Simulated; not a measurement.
# RuAu, r2SCANh: a self-consistent calculation at fixed positions

Program: an electronic-structure code (development build), plane waves with its own PAW datasets. The cell is a known structure type with other elements put in, at an estimated volume. It was generated, and needn't be a real material.

## Input

Lengths are in Å, energies in eV and positions fractional. Keys for the starting density, mixing and convergence are left out.

```yaml
crystal:
  lattice:
    - [0.0, 2.65727517, 2.65727517]
    - [2.65727517, 0.0, 2.65727517]
    - [2.65727517, 2.65727517, 0.0]
  atoms:
    - { symbol: Ru, position: [0.0, 0.0, 0.0] }
    - { symbol: Au, position: [0.25, 0.25, 0.25] }
kpoints:
  mp_grid: { grid: [4, 4, 4], shift: [0, 0, 0] }
magnetization:
  spin_polarized: false
scf:
  occupations: { method: fermi_dirac }
hamiltonian:
  pseudopotentials: { kind: paw }
  xc: r2scanh
basis:
  ecutwfc: 500
```

## Result

The hybrid ran on the mesh above. Its free energy and density were then corrected to a 6×6×6 mesh, by adding the change that an r2SCAN run showed between the two meshes.

- Free energy: -19047.3489 eV per cell, -9523.6744 eV per atom (its zero depends on the PAW datasets)
- Valence electrons: 35
- k-points at the start of the run: 8
- Spin: not polarised

Electrons near each atom are the smooth valence density's integral over a sphere (radii in Å: Ru 1.40, Au 1.40). The spheres may overlap, only waves up to 11 Å⁻¹ are summed, and the values aren't ionic charges.

| Atom | Electrons |
|---|---|
| Ru 1 | 15.76 |
| Au 2 | 18.60 |

Long-wave Fourier components of the smooth valence density, as its integral over the cell times exp(-iG·r), in electrons:

| h k l | d, Å | Re | Im |
|---|---|---|---|
| 0 0 1 | 3.068 | 9.81 | -11.9 |
| 0 1 0 | 3.068 | 9.81 | -11.9 |
| 1 0 0 | 3.068 | 9.81 | -11.9 |
| 1 1 1 | 3.068 | 9.81 | 11.9 |
| 0 1 1 | 2.657 | -1.78 | 0.00 |
| 1 0 1 | 2.657 | -1.78 | 0.00 |
| 1 1 0 | 2.657 | -1.78 | 0.00 |
| 1 2 1 | 1.879 | 11.5 | 0.00 |
| 2 1 1 | 1.879 | 11.5 | 0.00 |
| 0 1 -1 | 1.879 | 11.5 | 0.00 |
| 1 0 -1 | 1.879 | 11.5 | 0.00 |
| 1 1 2 | 1.879 | 11.5 | 0.00 |
| 1 -1 0 | 1.879 | 11.5 | 0.00 |
| 0 1 2 | 1.602 | 3.67 | 4.40 |

This state isn't known to be the ground state.
